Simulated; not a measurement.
# Bi2O4BrEr, PBE: a self-consistent calculation at fixed positions

Program: an electronic-structure code (development build), plane waves with its own PAW datasets. The cell is strained, with displaced atoms. It was generated, and needn't be a real material.

## Input

Lengths are in Å, energies in eV and positions fractional. Keys for the starting density, mixing and convergence are left out.

```yaml
crystal:
  lattice:
    - [3.890368, -0.132038, 0.105005]
    - [-0.132038, 3.813033, -0.118493]
    - [0.248707, -0.280652, 9.354948]
  atoms:
    - { symbol: Bi, position: [0.516271, 0.471992, 0.742081] }
    - { symbol: Bi, position: [0.464535, 0.522646, 0.291825] }
    - { symbol: O, position: [0.523811, 0.005064, 0.851812] }
    - { symbol: O, position: [0.033065, 0.527692, 0.827019] }
    - { symbol: O, position: [0.469248, 0.041106, 0.149206] }
    - { symbol: O, position: [0.004267, 0.541119, 0.16389] }
    - { symbol: Br, position: [0.023498, 0.033038, 0.492391] }
    - { symbol: Er, position: [0.006784, 0.954063, 0.970726] }
kpoints:
  mp_grid: { grid: [5, 5, 2], shift: [0.5, 0.5, 0.5] }
magnetization:
  spin_polarized: false
scf:
  occupations: { method: fermi_dirac }
  lower_state_search: "off"
hamiltonian:
  pseudopotentials: { kind: paw }
  xc: pbe
basis:
  ecutwfc: 420
```

## Result

- Free energy: -41934.4366 eV per cell, -5241.8046 eV per atom (its zero depends on the PAW datasets)
- Energy extrapolated to zero smearing: -41934.1231 eV per cell
- Valence electrons: 83
- k-points at the start of the run: 25
- Spin: not polarised

Electrons near each atom are the smooth valence density's integral over a sphere (radii in Å: Bi 1.40, O 0.95, Br 1.40, Er 1.40). The spheres may overlap, only waves up to 11 Å⁻¹ are summed, and the values aren't ionic charges.

| Atom | Electrons |
|---|---|
| Bi 1 | 12.98 |
| Bi 2 | 12.68 |
| O 3 | 5.78 |
| O 4 | 5.85 |
| O 5 | 5.57 |
| O 6 | 5.58 |
| Br 7 | 6.09 |
| Er 8 | 20.14 |

Long-wave Fourier components of the smooth valence density, as its integral over the cell times exp(-iG·r), in electrons:

| h k l | d, Å | Re | Im |
|---|---|---|---|
| 0 0 1 | 9.333 | 22.5 | 3.98 |
| 0 0 2 | 4.666 | -7.57 | 10.9 |
| 1 0 0 | 3.880 | 1.65 | -3.87 |
| 0 1 0 | 3.801 | 0.97 | 4.27 |
| 1 0 1 | 3.648 | 10.6 | 2.04 |
| 0 1 -1 | 3.595 | 14.0 | 2.94 |
| 1 0 -1 | 3.520 | 17.2 | -2.63 |
| 0 1 1 | 3.451 | 16.6 | 7.31 |
| 0 0 3 | 3.111 | -1.31 | 4.27 |
| 1 0 2 | 3.060 | 29.7 | 2.36 |
| 0 1 -2 | 3.035 | 35.3 | 0.50 |
| 1 0 -2 | 2.912 | 27.4 | -1.74 |
| 0 1 2 | 2.866 | 28.1 | 5.45 |
| 1 -1 0 | 2.810 | 12.7 | -6.01 |

This state isn't known to be the ground state.
